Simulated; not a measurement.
# Ba2Ti2O6, r2SCAN +U: a self-consistent calculation at fixed positions

Program: an electronic-structure code (development build), plane waves with its own PAW datasets. The cell matches entry 1507756 of the Crystallography Open Database, at 0.994 times its volume per atom.

## Input

Lengths are in Å, energies in eV and positions fractional. Keys for the starting density, mixing and convergence are left out.

```yaml
crystal:
  lattice:
    - [3.99224997, 3.99224997, 0.0]
    - [3.99224997, -3.99224997, 0.0]
    - [0.0, 0.0, 4.00931727]
  atoms:
    - { symbol: Ba, position: [0.0, 0.0, 0.0] }
    - { symbol: Ba, position: [0.5, 0.5, 0.0] }
    - { symbol: Ti, position: [0.0, 0.5, 0.482] }
    - { symbol: Ti, position: [0.5, 0.0, 0.482] }
    - { symbol: O, position: [0.0, 0.5, 0.016] }
    - { symbol: O, position: [0.5, 0.0, 0.016] }
    - { symbol: O, position: [0.25, 0.25, 0.515] }
    - { symbol: O, position: [0.75, 0.75, 0.515] }
    - { symbol: O, position: [0.25, 0.75, 0.515] }
    - { symbol: O, position: [0.75, 0.25, 0.515] }
kpoints:
  mp_grid: { grid: [3, 3, 5], shift: [0.0, 0.0, 0.5] }
magnetization:
  spin_polarized: true
scf:
  occupations: { method: fermi_dirac }
hamiltonian:
  pseudopotentials: { kind: paw }
  xc: r2scan
  hubbard:
    projectors: all-electron-ortho-atomic
    sites: [{ species: Ti, l: d, u: 3.99, j: 0.6 }]
basis:
  ecutwfc: 500
```

## Result

- Free energy: -20361.8318 eV per cell, -2036.1832 eV per atom (its zero depends on the PAW datasets)
- Energy extrapolated to zero smearing: -20361.8318 eV per cell
- Valence electrons: 80
- k-points at the start of the run: 9
- Spin: collinear, with every site's spin moment under 0.01 μB

Electrons near each atom are the smooth valence density's integral over a sphere (radii in Å: Ba 1.40, Ti 1.40, O 0.95). The spheres may overlap, only waves up to 11 Å⁻¹ are summed, and the values aren't ionic charges.

| Atom | Electrons |
|---|---|
| Ba 1 | 7.44 |
| Ba 2 | 7.44 |
| Ti 3 | 11.65 |
| Ti 4 | 11.65 |
| O 5 | 5.78 |
| O 6 | 5.78 |
| O 7 | 5.76 |
| O 8 | 5.76 |
| O 9 | 5.76 |
| O 10 | 5.76 |

Long-wave Fourier components of the smooth valence density, as its integral over the cell times exp(-iG·r), in electrons:

| h k l | d, Å | Re | Im |
|---|---|---|---|
| 0 0 1 | 4.009 | -16.8 | -1.05 |
| 1 1 0 | 3.992 | -16.9 | 0.00 |
| 1 -1 0 | 3.992 | -16.9 | 0.00 |
| 1 1 1 | 2.829 | 10.8 | 2.46 |
| 1 1 -1 | 2.829 | 10.8 | -2.46 |
| 1 -1 1 | 2.829 | 10.8 | 2.46 |
| 1 -1 -1 | 2.829 | 10.8 | -2.46 |
| 2 0 0 | 2.823 | 10.8 | 0.00 |
| 0 2 0 | 2.823 | 10.8 | 0.00 |
| 2 0 1 | 2.308 | 14.3 | -3.43 |
| 2 0 -1 | 2.308 | 14.3 | 3.43 |
| 0 2 1 | 2.308 | 14.3 | -3.43 |
| 0 2 -1 | 2.308 | 14.3 | 3.43 |
| 0 0 2 | 2.005 | 29.2 | -1.47 |

This state isn't known to be the ground state.
